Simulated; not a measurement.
# F6TlCs3, PBE: a self-consistent calculation at fixed positions

Program: an electronic-structure code (development build), plane waves with its own PAW datasets. The cell is a slab in vacuum. It was generated, and needn't be a real material.

## Input

Lengths are in Å, energies in eV and positions fractional. Keys for the starting density, mixing and convergence are left out.

```yaml
crystal:
  lattice:
    - [6.760342, 0.0, 0.0]
    - [3.4081, 5.976786, 0.0]
    - [0.0, 0.0, 17.3504]
  atoms:
    - { symbol: F, position: [0.075061, 0.80903, 0.195051] }
    - { symbol: F, position: [0.717985, 0.996455, 0.284141] }
    - { symbol: F, position: [0.482925, 0.80901, 0.198299] }
    - { symbol: F, position: [0.901966, 0.574828, 0.094758] }
    - { symbol: Tl, position: [0.823696, 0.782844, 0.193682] }
    - { symbol: F, position: [0.933099, 0.512028, 0.256053] }
    - { symbol: F, position: [0.668435, 0.059724, 0.129355] }
    - { symbol: Cs, position: [0.4686, 0.469872, 0.041394] }
    - { symbol: Cs, position: [0.143762, 0.129915, 0.116299] }
    - { symbol: Cs, position: [0.501735, 0.46709, 0.270008] }
kpoints:
  mp_grid: { grid: [3, 3, 1], shift: [0.5, 0.5, 0.0] }
magnetization:
  spin_polarized: false
scf:
  occupations: { method: fermi_dirac }
  lower_state_search: "off"
hamiltonian:
  pseudopotentials: { kind: paw }
  xc: pbe
basis:
  ecutwfc: 420
```

## Result

- Free energy: -33309.3389 eV per cell, -3330.9339 eV per atom (its zero depends on the PAW datasets)
- Energy extrapolated to zero smearing: -33309.3389 eV per cell
- Valence electrons: 82
- k-points at the start of the run: 5
- Spin: not polarised

Electrons near each atom are the smooth valence density's integral over a sphere (radii in Å: F 0.96, Tl 1.40, Cs 1.40). The spheres may overlap, only waves up to 11 Å⁻¹ are summed, and the values aren't ionic charges.

| Atom | Electrons |
|---|---|
| F 1 | 6.86 |
| F 2 | 6.72 |
| F 3 | 6.70 |
| F 4 | 6.70 |
| Tl 5 | 12.23 |
| F 6 | 6.74 |
| F 7 | 6.73 |
| Cs 8 | 6.67 |
| Cs 9 | 6.71 |
| Cs 10 | 6.71 |

Long-wave Fourier components of the smooth valence density, as its integral over the cell times exp(-iG·r), in electrons:

| h k l | d, Å | Re | Im |
|---|---|---|---|
| 0 0 1 | 17.350 | 31.2 | -64.7 |
| 0 0 2 | 8.675 | -31.0 | -35.7 |
| 0 1 0 | 5.977 | -0.79 | 16.9 |
| 1 1 0 | 5.896 | -9.33 | 11.8 |
| 1 0 0 | 5.873 | 2.33 | 18.7 |
| 0 0 3 | 5.784 | -19.0 | 9.56 |
| 0 1 1 | 5.651 | 15.7 | 1.15 |
| 0 1 -1 | 5.651 | -18.8 | 6.97 |
| 1 1 1 | 5.583 | 6.92 | 11.4 |
| 1 1 -1 | 5.583 | -13.3 | -8.24 |
| 1 0 1 | 5.563 | 18.8 | -1.02 |
| 1 0 -1 | 5.563 | -15.6 | 6.74 |
| 0 1 2 | 4.922 | 3.50 | -21.6 |
| 0 1 -2 | 4.922 | -15.9 | -11.3 |

This state isn't known to be the ground state.
